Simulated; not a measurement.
# Re2, r2SCAN +U with spin-orbit coupling: a self-consistent calculation at fixed positions

Program: an electronic-structure code (development build), plane waves with its own PAW datasets. The cell matches entry 1539233 of the Crystallography Open Database, at 1.014 times its volume per atom.

## Input

Lengths are in Å, energies in eV and positions fractional. Keys for the starting density, mixing and convergence are left out.

```yaml
crystal:
  lattice:
    - [2.502901, 0.0, 0.0]
    - [-1.251451, 2.167577, 0.0]
    - [0.0, 0.0, 4.039206]
  atoms:
    - { symbol: Re, position: [0.3333, 0.6667, 0.25], spin: 2, spin_axis: [0.0, 0.0, 1.0] }
    - { symbol: Re, position: [0.6666, 0.3333, 0.75], spin: 2, spin_axis: [0.0, 0.0, 1.0] }
kpoints:
  mp_grid: { grid: [8, 8, 5], shift: [0.0, 0.0, 0.0] }
magnetization:
  noncollinear: true
  spin_orbit: true
scf:
  occupations: { method: fermi_dirac }
hamiltonian:
  pseudopotentials: { kind: paw_fr }
  xc: r2scan
  hubbard:
    projectors: all-electron-ortho-atomic
    sites: [{ species: Re, l: d, u: 2.62, j: 0.9 }]
basis:
  ecutwfc: 500
```

## Result

- Free energy: -21704.9194 eV per cell, -10852.4597 eV per atom (its zero depends on the PAW datasets)
- Energy extrapolated to zero smearing: -21704.9026 eV per cell
- Valence electrons: 30
- k-points at the start of the run: 63
- Spin: spinor wavefunctions, with every site's spin moment under 0.01 μB

Electrons near each atom are the smooth valence density's integral over a sphere (radii in Å: Re 1.40). The spheres may overlap, only waves up to 11 Å⁻¹ are summed, and the values aren't ionic charges.

| Atom | Electrons |
|---|---|
| Re 1 | 15.39 |
| Re 2 | 15.39 |

Eigenvalues of the Hubbard occupation matrices (spin and orbital together):

- Re 1 5d: 0.58 0.58 0.58 0.58 0.59 0.59 0.68 0.68 0.68 0.68
- Re 2 5d: 0.58 0.58 0.58 0.58 0.59 0.59 0.68 0.68 0.68 0.68

Long-wave Fourier components of the smooth valence density, as its integral over the cell times exp(-iG·r), in electrons:

| h k l | d, Å | Re | Im |
|---|---|---|---|
| 0 1 0 | 2.168 | -5.32 | 0.00 |
| 1 0 0 | 2.168 | -5.32 | 0.00 |
| 1 -1 0 | 2.168 | -5.32 | 0.00 |
| 0 0 2 | 2.020 | -9.34 | 0.00 |
| 0 1 1 | 1.910 | 7.22 | 0.00 |
| 0 1 -1 | 1.910 | -7.22 | 0.00 |
| 1 0 1 | 1.910 | -7.22 | 0.00 |
| 1 0 -1 | 1.910 | 7.22 | 0.00 |
| 1 -1 1 | 1.910 | 7.22 | 0.00 |
| 1 -1 -1 | 1.910 | -7.22 | 0.00 |
| 0 1 2 | 1.478 | 2.15 | 0.00 |
| 0 1 -2 | 1.478 | 2.15 | 0.00 |
| 1 0 2 | 1.478 | 2.15 | 0.00 |
| 1 0 -2 | 1.478 | 2.15 | 0.00 |

This state isn't known to be the ground state.
